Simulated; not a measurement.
# TiNaS2, r2SCAN: a self-consistent calculation at fixed positions

Program: an electronic-structure code (development build), plane waves with its own PAW datasets. The cell is a slab in vacuum. It was generated, and needn't be a real material.

## Input

Lengths are in Å, energies in eV and positions fractional. Keys for the starting density, mixing and convergence are left out.

```yaml
crystal:
  lattice:
    - [3.426514, 0.0, 0.0]
    - [1.713158, -2.97454, 0.0]
    - [0.0, 0.0, 21.69964892]
  atoms:
    - { symbol: Ti, position: [0.747029, 0.766192, 0.55539034] }
    - { symbol: Na, position: [0.450304, 0.45576, 0.39171141] }
    - { symbol: S, position: [0.139507, 0.097289, 0.49635275] }
    - { symbol: S, position: [0.402521, 0.479198, 0.60828859] }
kpoints:
  mp_grid: { grid: [6, 6, 1], shift: [0.0, 0.0, 0.0] }
magnetization:
  spin_polarized: true
scf:
  occupations: { method: gaussian, width: 0.0525 }
hamiltonian:
  pseudopotentials: { kind: paw }
  xc: r2scan
efield:
  axis: 3
  dipole_correction: true
basis:
  ecutwfc: 500
```

## Result

- Free energy: -5808.7386 eV per cell, -1452.1847 eV per atom (its zero depends on the PAW datasets)
- Energy extrapolated to zero smearing: -5808.7377 eV per cell
- Valence electrons: 33
- k-points at the start of the run: 20
- Spin: collinear
- Total spin moment of the cell: about 0.6 μB

Electrons near each atom are the smooth valence density's integral over a sphere (radii in Å: Ti 1.40, Na 1.40, S 1.32). The spheres may overlap, only waves up to 11 Å⁻¹ are summed, and the values aren't ionic charges. The spin moments are the program's own, from other spheres that don't overlap.

| Atom | Electrons | Spin moment, μB |
|---|---|---|
| Ti 1 | 11.54 | 0.29 |
| Na 2 | 8.22 | 0.04 |
| S 3 | 5.62 | 0.00 |
| S 4 | 5.62 | 0.00 |

Long-wave Fourier components of the smooth valence density, as its integral over the cell times exp(-iG·r), in electrons:

| h k l | d, Å | Re | Im |
|---|---|---|---|
| 0 0 1 | 21.700 | -28.6 | 2.04 |
| 0 0 2 | 10.850 | 17.4 | -4.14 |
| 0 0 3 | 7.233 | -4.54 | 6.19 |
| 0 0 4 | 5.425 | -4.94 | -8.02 |
| 0 0 5 | 4.340 | 8.58 | 9.33 |
| 0 0 6 | 3.617 | -6.91 | -9.62 |
| 0 0 7 | 3.100 | 2.53 | 8.27 |
| 0 1 0 | 2.974 | -6.07 | 3.49 |
| 1 0 0 | 2.969 | -6.89 | 1.60 |
| 1 1 0 | 2.969 | 0.47 | 3.37 |
| 0 1 1 | 2.947 | 0.72 | -0.97 |
| 0 1 -1 | 2.947 | 7.52 | -6.09 |
| 1 0 1 | 2.942 | 2.17 | 0.56 |
| 1 0 -1 | 2.942 | 7.84 | -4.48 |

This state isn't known to be the ground state.
